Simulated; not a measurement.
# S4Th4, a composed functional: a self-consistent calculation at fixed positions

Program: an electronic-structure code (development build), plane waves with its own PAW datasets. The cell is strained, with displaced atoms. It was generated, and needn't be a real material.

## Input

Lengths are in Å, energies in eV and positions fractional. Keys for the starting density, mixing and convergence are left out.

```yaml
crystal:
  lattice:
    - [-2.825652, 0.008715, 2.859732]
    - [2.841021, -5.801945, 2.85767]
    - [2.970581, 5.948936, 3.022093]
  atoms:
    - { symbol: S, position: [0.019891, 0.005487, 0.990293] }
    - { symbol: S, position: [0.976092, 0.476903, 0.464176] }
    - { symbol: S, position: [0.48184, 0.008706, 0.543444] }
    - { symbol: S, position: [0.511228, 0.506969, 0.018939] }
    - { symbol: Th, position: [0.988082, 0.266827, 0.77182] }
    - { symbol: Th, position: [0.984302, 0.765293, 0.266612] }
    - { symbol: Th, position: [0.471863, 0.253209, 0.286156] }
    - { symbol: Th, position: [0.482279, 0.720173, 0.744647] }
kpoints:
  mp_grid: { grid: [5, 3, 3], shift: [0.0, 0.0, 0.5] }
magnetization:
  spin_polarized: false
scf:
  occupations: { method: fermi_dirac }
  lower_state_search: "off"
hamiltonian:
  pseudopotentials: { kind: paw }
  xc: { exchange: rpbe, correlation: lda }
basis:
  ecutwfc: 420
```

## Result

- Free energy: -57133.8316 eV per cell, -7141.7290 eV per atom (its zero depends on the PAW datasets)
- Energy extrapolated to zero smearing: -57133.7194 eV per cell
- Valence electrons: 72
- k-points at the start of the run: 23
- Spin: not polarised

Electrons near each atom are the smooth valence density's integral over a sphere (radii in Å: S 1.32, Th 1.40). The spheres may overlap, only waves up to 11 Å⁻¹ are summed, and the values aren't ionic charges.

| Atom | Electrons |
|---|---|
| S 1 | 5.53 |
| S 2 | 5.73 |
| S 3 | 5.60 |
| S 4 | 5.61 |
| Th 5 | 8.66 |
| Th 6 | 8.61 |
| Th 7 | 8.71 |
| Th 8 | 8.62 |

Long-wave Fourier components of the smooth valence density, as its integral over the cell times exp(-iG·r), in electrons:

| h k l | d, Å | Re | Im |
|---|---|---|---|
| 0 0 1 | 6.873 | -1.90 | 0.16 |
| 0 1 0 | 6.648 | -2.00 | -1.14 |
| 0 1 -1 | 5.873 | -0.19 | 0.57 |
| 0 1 1 | 4.131 | 0.04 | 0.81 |
| 1 0 0 | 4.020 | 0.05 | -0.80 |
| 0 1 -2 | 3.587 | -2.14 | 1.00 |
| 0 2 -1 | 3.490 | -0.79 | -1.34 |
| 1 0 1 | 3.488 | 1.57 | -1.25 |
| 1 0 -1 | 3.452 | 1.39 | 1.07 |
| 1 1 0 | 3.451 | 0.62 | -1.91 |
| 0 0 2 | 3.437 | -6.76 | 3.62 |
| 1 -1 0 | 3.429 | 1.48 | -0.89 |
| 0 2 0 | 3.324 | -5.67 | 0.41 |
| 1 -1 1 | 3.323 | -6.16 | -0.46 |

This state isn't known to be the ground state.
